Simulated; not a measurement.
# Cl, r2SCAN: a self-consistent calculation at fixed positions

Program: an electronic-structure code (development build), plane waves with its own PAW datasets. The system is an isolated atom, molecule or cluster in a periodic box.

## Input

Lengths are in Å, energies in eV and positions fractional. Keys for the starting density, mixing and convergence are left out.

```yaml
crystal:
  lattice:
    - [11.699815, 0.0, 0.0]
    - [0.0, 10.953179, 0.0]
    - [0.0, 0.0, 9.120148]
  atoms:
    - { symbol: Cl, position: [0.979793, 0.963244, 0.157921] }
kpoints:
  mp_grid: { grid: [1, 1, 1], shift: [0.0, 0.0, 0.0] }
magnetization:
  spin_polarized: false
scf:
  occupations: { method: fermi_dirac, width: 0.0698 }
  lower_state_search: "off"
hamiltonian:
  pseudopotentials: { kind: paw }
  xc: r2scan
basis:
  ecutwfc: 500
```

## Result

- Free energy: -1081.7529 eV per cell, -1081.7529 eV per atom (its zero depends on the PAW datasets)
- Energy extrapolated to zero smearing: -1081.6585 eV per cell
- Valence electrons: 7
- k-points at the start of the run: 1
- Spin: not polarised

Electrons near each atom are the smooth valence density's integral over a sphere (radii in Å: Cl 1.28). The spheres may overlap, only waves up to 11 Å⁻¹ are summed, and the values aren't ionic charges.

| Atom | Electrons |
|---|---|
| Cl 1 | 5.83 |

Long-wave Fourier components of the smooth valence density, as its integral over the cell times exp(-iG·r), in electrons:

| h k l | d, Å | Re | Im |
|---|---|---|---|
| 1 0 0 | 11.700 | 6.61 | 0.84 |
| 0 1 0 | 10.953 | 6.44 | 1.51 |
| 0 0 1 | 9.120 | 3.53 | -5.40 |
| 1 1 0 | 7.996 | 5.90 | 2.21 |
| 1 -1 0 | 7.996 | 6.27 | -0.65 |
| 1 0 1 | 7.193 | 3.98 | -4.68 |
| 1 0 -1 | 7.193 | 2.68 | 5.53 |
| 0 1 1 | 7.009 | 4.42 | -4.21 |
| 0 1 -1 | 7.009 | 2.08 | 5.74 |
| 1 1 1 | 6.012 | 4.68 | -3.45 |
| 1 1 -1 | 6.012 | 1.27 | 5.67 |
| 1 -1 1 | 6.012 | 2.66 | -5.17 |
| 1 -1 -1 | 6.012 | 3.67 | 4.51 |
| 2 0 0 | 5.850 | 5.57 | 1.45 |

This state isn't known to be the ground state.
